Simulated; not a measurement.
# K2Sb2F6, PBE: a self-consistent calculation at fixed positions

Program: an electronic-structure code (development build), plane waves with its own PAW datasets. The cell is a known structure type with other elements put in, at an estimated volume. It was generated, and needn't be a real material.

## Input

Lengths are in Å, energies in eV and positions fractional. Keys for the starting density, mixing and convergence are left out.

```yaml
crystal:
  lattice:
    - [2.182958, -5.101818, 0.0]
    - [2.182958, -2.083887, -4.656824]
    - [4.870295, 5.101818, 0.0]
  atoms:
    - { symbol: K, position: [0.712, 0.644, 0.068] }
    - { symbol: K, position: [0.288, 0.356, 0.932] }
    - { symbol: Sb, position: [0.322, 0.839, 0.483] }
    - { symbol: Sb, position: [0.678, 0.161, 0.517] }
    - { symbol: F, position: [0.75, 0.77, 0.66] }
    - { symbol: F, position: [0.14, 0.09, 0.66] }
    - { symbol: F, position: [0.43, 0.48, 0.66] }
    - { symbol: F, position: [0.25, 0.23, 0.34] }
    - { symbol: F, position: [0.86, 0.91, 0.34] }
    - { symbol: F, position: [0.57, 0.52, 0.34] }
kpoints:
  mp_grid: { grid: [4, 4, 3], shift: [0.5, 0.0, 0.5] }
magnetization:
  spin_polarized: false
scf:
  occupations: { method: fermi_dirac }
  lower_state_search: "off"
hamiltonian:
  pseudopotentials: { kind: paw }
  xc: pbe
basis:
  ecutwfc: 420
```

## Result

- Free energy: -20892.1026 eV per cell, -2089.2103 eV per atom (its zero depends on the PAW datasets)
- Energy extrapolated to zero smearing: -20892.0602 eV per cell
- Valence electrons: 90
- k-points at the start of the run: 24
- Spin: not polarised

Electrons near each atom are the smooth valence density's integral over a sphere (radii in Å: K 1.40, Sb 1.40, F 0.96). The spheres may overlap, only waves up to 11 Å⁻¹ are summed, and the values aren't ionic charges.

| Atom | Electrons |
|---|---|
| K 1 | 7.88 |
| K 2 | 7.88 |
| Sb 3 | 13.49 |
| Sb 4 | 13.49 |
| F 5 | 6.79 |
| F 6 | 6.79 |
| F 7 | 6.79 |
| F 8 | 6.79 |
| F 9 | 6.79 |
| F 10 | 6.79 |

Long-wave Fourier components of the smooth valence density, as its integral over the cell times exp(-iG·r), in electrons:

| h k l | d, Å | Re | Im |
|---|---|---|---|
| 0 0 1 | 6.284 | -33.0 | 0.00 |
| 0 1 0 | 4.657 | 3.78 | 0.00 |
| 1 0 -1 | 4.657 | 3.78 | 0.00 |
| 1 1 0 | 4.657 | 3.78 | 0.00 |
| 0 1 1 | 4.281 | -15.8 | 0.00 |
| 1 0 0 | 4.281 | -15.8 | 0.00 |
| 1 1 -1 | 4.281 | -15.8 | 0.00 |
| 0 1 -1 | 3.365 | -18.3 | 0.00 |
| 1 0 -2 | 3.365 | -18.3 | 0.00 |
| 1 1 1 | 3.365 | -18.3 | 0.00 |
| 0 0 2 | 3.142 | 10.1 | 0.00 |
| 1 0 1 | 2.966 | 11.0 | 0.00 |
| 1 1 -2 | 2.966 | 11.0 | 0.00 |
| 0 1 2 | 2.966 | 11.0 | 0.00 |

This state isn't known to be the ground state.
